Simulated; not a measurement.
# K2Al2Si2O8, a composed functional: a self-consistent calculation at fixed positions

Program: an electronic-structure code (development build), plane waves with its own PAW datasets. The cell matches entry 9002252 of the Crystallography Open Database, at 0.995 times its volume per atom.

## Input

Lengths are in Å, energies in eV and positions fractional. Keys for the starting density, mixing and convergence are left out.

```yaml
crystal:
  lattice:
    - [5.153471, 0.0, 0.0]
    - [-2.576736, 4.463038, 0.0]
    - [0.0, 0.0, 8.690437]
  atoms:
    - { symbol: K, position: [0.0, 0.0, 0.25] }
    - { symbol: K, position: [0.0, 0.0, 0.75] }
    - { symbol: Al, position: [0.33333, 0.66667, 0.061] }
    - { symbol: Al, position: [0.66666, 0.33333, 0.561] }
    - { symbol: Si, position: [0.33333, 0.66667, 0.443] }
    - { symbol: Si, position: [0.66666, 0.33333, 0.943] }
    - { symbol: O, position: [0.33333, 0.66667, 0.241] }
    - { symbol: O, position: [0.66666, 0.33333, 0.741] }
    - { symbol: O, position: [0.6027, 0.0119, 0.997] }
    - { symbol: O, position: [0.5908, 0.6027, 0.497] }
    - { symbol: O, position: [0.9881, 0.5908, 0.997] }
    - { symbol: O, position: [0.3973, 0.9881, 0.497] }
    - { symbol: O, position: [0.4092, 0.3973, 0.997] }
    - { symbol: O, position: [0.0119, 0.4092, 0.497] }
kpoints:
  mp_grid: { grid: [4, 4, 2], shift: [0.0, 0.0, 0.5] }
magnetization:
  spin_polarized: false
scf:
  occupations: { method: fermi_dirac }
  lower_state_search: "off"
hamiltonian:
  pseudopotentials: { kind: paw }
  xc:
    exchange: { pbe: { weight: 1.0, kappa: 1.063, mu: 0.1029 } }
    correlation: lda
basis:
  ecutwfc: 420
```

## Result

- Free energy: -9926.3708 eV per cell, -709.0265 eV per atom (its zero depends on the PAW datasets)
- Energy extrapolated to zero smearing: -9926.3708 eV per cell
- Valence electrons: 80
- k-points at the start of the run: 4
- Spin: not polarised

Electrons near each atom are the smooth valence density's integral over a sphere (radii in Å: K 1.40, Al 1.40, Si 1.40, O 0.95). The spheres may overlap, only waves up to 11 Å⁻¹ are summed, and the values aren't ionic charges.

| Atom | Electrons |
|---|---|
| K 1 | 7.83 |
| K 2 | 7.83 |
| Al 3 | 5.68 |
| Al 4 | 5.68 |
| Si 5 | 7.31 |
| Si 6 | 7.31 |
| O 7 | 5.94 |
| O 8 | 5.94 |
| O 9 | 5.96 |
| O 10 | 5.96 |
| O 11 | 5.96 |
| O 12 | 5.96 |
| O 13 | 5.96 |
| O 14 | 5.96 |

Long-wave Fourier components of the smooth valence density, as its integral over the cell times exp(-iG·r), in electrons:

| h k l | d, Å | Re | Im |
|---|---|---|---|
| 1 0 0 | 4.463 | -2.42 | 0.00 |
| 1 -1 0 | 4.463 | -2.42 | 0.00 |
| 0 1 0 | 4.463 | -2.42 | 0.00 |
| 0 0 2 | 4.345 | 13.2 | 0.77 |
| 1 0 1 | 3.970 | -10.8 | 1.97 |
| 1 0 -1 | 3.970 | 10.8 | 1.97 |
| 1 -1 1 | 3.970 | 10.8 | -1.97 |
| 1 -1 -1 | 3.970 | -10.8 | -1.97 |
| 0 1 1 | 3.970 | 10.8 | -1.97 |
| 0 1 -1 | 3.970 | -10.8 | -1.97 |
| 1 0 2 | 3.113 | -12.9 | 0.05 |
| 1 0 -2 | 3.113 | -12.9 | -0.05 |
| 1 -1 2 | 3.113 | -12.9 | 0.05 |
| 1 -1 -2 | 3.113 | -12.9 | -0.05 |

This state isn't known to be the ground state.
